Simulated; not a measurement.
# As2In2Ca, a composed functional: a self-consistent calculation at fixed positions

Program: an electronic-structure code (development build), plane waves with its own PAW datasets. The cell is a known structure type with other elements put in, then strained and with its atoms displaced. It was generated, and needn't be a real material.

## Input

Lengths are in Å, energies in eV and positions fractional. Keys for the starting density, mixing and convergence are left out.

```yaml
crystal:
  lattice:
    - [4.347276, -0.167789, 0.008267]
    - [-2.318947, 3.857755, 0.000143]
    - [0.013525, 0.00808, 6.905269]
  atoms:
    - { symbol: As, position: [0.379177, 0.684876, 0.225841] }
    - { symbol: As, position: [0.676047, 0.336359, 0.786069] }
    - { symbol: In, position: [0.375446, 0.637122, 0.671709] }
    - { symbol: In, position: [0.6558, 0.445154, 0.384532] }
    - { symbol: Ca, position: [0.076501, 0.044553, 0.029247] }
kpoints:
  mp_grid: { grid: [5, 5, 3], shift: [0.5, 0.0, 0.5] }
magnetization:
  spin_polarized: false
scf:
  occupations: { method: fermi_dirac }
  lower_state_search: "off"
hamiltonian:
  pseudopotentials: { kind: paw }
  xc:
    exchange: { pbe: { weight: 1.0, kappa: 0.649, mu: 0.2763 } }
    correlation: { pbe: { weight: 1.0, beta: 0.046 } }
basis:
  ecutwfc: 420
```

## Result

- Free energy: -22897.1433 eV per cell, -4579.4287 eV per atom (its zero depends on the PAW datasets)
- Energy extrapolated to zero smearing: -22897.0960 eV per cell
- Valence electrons: 66
- k-points at the start of the run: 38
- Spin: not polarised

Electrons near each atom are the smooth valence density's integral over a sphere (radii in Å: As 1.40, In 1.40, Ca 1.40). The spheres may overlap, only waves up to 11 Å⁻¹ are summed, and the values aren't ionic charges.

| Atom | Electrons |
|---|---|
| As 1 | 14.32 |
| As 2 | 14.26 |
| In 3 | 11.67 |
| In 4 | 11.72 |
| Ca 5 | 8.62 |

Long-wave Fourier components of the smooth valence density, as its integral over the cell times exp(-iG·r), in electrons:

| h k l | d, Å | Re | Im |
|---|---|---|---|
| 0 0 1 | 6.905 | -0.32 | 0.69 |
| 1 -1 0 | 3.890 | -2.03 | 0.05 |
| 0 1 0 | 3.765 | -18.4 | 2.62 |
| 1 0 0 | 3.639 | -18.7 | 0.40 |
| 0 0 2 | 3.453 | -18.2 | 0.60 |
| 1 -1 1 | 3.393 | 9.07 | -4.60 |
| 1 -1 -1 | 3.386 | -3.36 | 5.34 |
| 0 1 1 | 3.309 | 23.2 | -4.94 |
| 0 1 -1 | 3.302 | 1.04 | -1.26 |
| 1 0 1 | 3.226 | 1.49 | -4.07 |
| 1 0 -1 | 3.214 | 16.5 | -3.94 |
| 1 -1 2 | 2.585 | 29.5 | -7.45 |
| 1 -1 -2 | 2.579 | -5.05 | -5.55 |
| 0 1 2 | 2.548 | 25.0 | -10.3 |

This state isn't known to be the ground state.
